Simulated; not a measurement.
# I2N2Ca4Zn, PBE with spin-orbit coupling: a self-consistent calculation at fixed positions

Program: an electronic-structure code (development build), plane waves with its own PAW datasets. The cell is a crystal's, with a point defect. It was generated, and needn't be a real material.

## Input

Lengths are in Å, energies in eV and positions fractional. Keys for the starting density, mixing and convergence are left out.

```yaml
crystal:
  lattice:
    - [1.983986, 3.4082, 0.004527]
    - [-2.075296, 3.460918, 0.035191]
    - [-0.175434, 0.131193, 23.055913]
  atoms:
    - { symbol: I, position: [0.435674, 0.237022, 0.75749] }
    - { symbol: I, position: [0.666068, 0.677335, 0.256438] }
    - { symbol: "N", position: [0.947409, 0.018639, 0.998179] }
    - { symbol: "N", position: [0.943353, 0.98664, 0.489808] }
    - { symbol: Ca, position: [0.329135, 0.319151, 0.09048] }
    - { symbol: Ca, position: [0.695685, 0.72149, 0.587198] }
    - { symbol: Ca, position: [0.329586, 0.294445, 0.426925] }
    - { symbol: Ca, position: [0.703675, 0.622403, 0.91875] }
    - { symbol: Zn, position: [0.848535, 0.292221, 0.826419] }
kpoints:
  mp_grid: { grid: [5, 5, 1], shift: [0.0, 0.0, 0.5] }
magnetization:
  noncollinear: true
  spin_orbit: true
scf:
  occupations: { method: fermi_dirac, width: 0.0274 }
hamiltonian:
  pseudopotentials: { kind: paw_fr }
  xc: pbe
basis:
  ecutwfc: 420
```

## Result

- Free energy: -26384.1877 eV per cell, -2931.5764 eV per atom (its zero depends on the PAW datasets)
- Energy extrapolated to zero smearing: -26384.1729 eV per cell
- Valence electrons: 96
- k-points at the start of the run: 13
- Spin: spinor wavefunctions, with every site's spin moment under 0.01 μB

Electrons near each atom are the smooth valence density's integral over a sphere (radii in Å: I 1.40, N 1.02, Ca 1.40, Zn 1.40). The spheres may overlap, only waves up to 11 Å⁻¹ are summed, and the values aren't ionic charges.

| Atom | Electrons |
|---|---|
| I 1 | 15.20 |
| I 2 | 14.99 |
| N 3 | 4.33 |
| N 4 | 4.40 |
| Ca 5 | 8.22 |
| Ca 6 | 8.25 |
| Ca 7 | 8.31 |
| Ca 8 | 8.41 |
| Zn 9 | 11.43 |

Long-wave Fourier components of the smooth valence density, as its integral over the cell times exp(-iG·r), in electrons:

| h k l | d, Å | Re | Im |
|---|---|---|---|
| 0 0 1 | 23.053 | 5.28 | 10.5 |
| 0 0 2 | 11.526 | -10.4 | 11.8 |
| 0 0 3 | 7.684 | -13.3 | -1.67 |
| 0 0 4 | 5.763 | 19.2 | -11.4 |
| 0 0 5 | 4.611 | 5.77 | -9.82 |
| 0 0 6 | 3.842 | -31.9 | 16.1 |
| 0 1 0 | 3.534 | -8.71 | -11.4 |
| 0 1 1 | 3.503 | 13.9 | -3.62 |
| 0 1 -1 | 3.484 | -23.0 | -9.54 |
| 1 0 0 | 3.454 | -13.2 | 16.3 |
| 1 1 0 | 3.433 | -14.7 | -3.27 |
| 1 0 -1 | 3.420 | 6.12 | 2.61 |
| 1 0 1 | 3.413 | -0.92 | 4.02 |
| 1 1 1 | 3.402 | 1.66 | 0.39 |

A later search on this cell and these settings reached a state 9.9 meV per atom lower, so the state above isn't the ground state.
